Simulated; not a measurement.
# LuPb2C4Br, PBE: a self-consistent calculation at fixed positions

Program: an electronic-structure code (development build), plane waves with its own PAW datasets. The cell is a known structure type with other elements put in, at an estimated volume. It was generated, and needn't be a real material.

## Input

Lengths are in Å, energies in eV and positions fractional. Keys for the starting density, mixing and convergence are left out.

```yaml
crystal:
  lattice:
    - [3.871923, 0.0, 0.0]
    - [0.0, 3.871923, 0.0]
    - [0.0, 0.0, 9.193902]
  atoms:
    - { symbol: Lu, position: [0.0, 0.0, 0.0] }
    - { symbol: Pb, position: [0.5, 0.5, 0.7293] }
    - { symbol: Pb, position: [0.5, 0.5, 0.2707] }
    - { symbol: C, position: [0.5, 0.0, 0.854] }
    - { symbol: C, position: [0.0, 0.5, 0.854] }
    - { symbol: C, position: [0.5, 0.0, 0.146] }
    - { symbol: C, position: [0.0, 0.5, 0.146] }
    - { symbol: Br, position: [0.0, 0.0, 0.5] }
kpoints:
  mp_grid: { grid: [5, 5, 2], shift: [0.5, 0.5, 0.0] }
magnetization:
  spin_polarized: false
scf:
  occupations: { method: fermi_dirac, width: 0.0528 }
  lower_state_search: "off"
hamiltonian:
  pseudopotentials: { kind: paw }
  xc: pbe
basis:
  ecutwfc: 420
```

## Result

- Free energy: -42318.6498 eV per cell, -5289.8312 eV per atom (its zero depends on the PAW datasets)
- Energy extrapolated to zero smearing: -42318.6221 eV per cell
- Valence electrons: 76
- k-points at the start of the run: 12
- Spin: not polarised

Electrons near each atom are the smooth valence density's integral over a sphere (radii in Å: Lu 1.40, Pb 1.40, C 1.06, Br 1.40). The spheres may overlap, only waves up to 11 Å⁻¹ are summed, and the values aren't ionic charges.

| Atom | Electrons |
|---|---|
| Lu 1 | 23.34 |
| Pb 2 | 12.22 |
| Pb 3 | 12.22 |
| C 4 | 3.55 |
| C 5 | 3.55 |
| C 6 | 3.55 |
| C 7 | 3.55 |
| Br 8 | 6.02 |

Long-wave Fourier components of the smooth valence density, as its integral over the cell times exp(-iG·r), in electrons:

| h k l | d, Å | Re | Im |
|---|---|---|---|
| 0 0 1 | 9.194 | 23.2 | 0.00 |
| 0 0 2 | 4.597 | 2.42 | 0.00 |
| 0 1 0 | 3.872 | 5.21 | 0.00 |
| 1 0 0 | 3.872 | 5.21 | 0.00 |
| 0 1 1 | 3.568 | 17.4 | 0.00 |
| 0 1 -1 | 3.568 | 17.4 | 0.00 |
| 1 0 1 | 3.568 | 17.4 | 0.00 |
| 1 0 -1 | 3.568 | 17.4 | 0.00 |
| 0 0 3 | 3.065 | 11.5 | 0.00 |
| 0 1 2 | 2.961 | 34.1 | 0.00 |
| 0 1 -2 | 2.961 | 34.1 | 0.00 |
| 1 0 2 | 2.961 | 34.1 | 0.00 |
| 1 0 -2 | 2.961 | 34.1 | 0.00 |
| 1 1 0 | 2.738 | 23.7 | 0.00 |

This state isn't known to be the ground state.
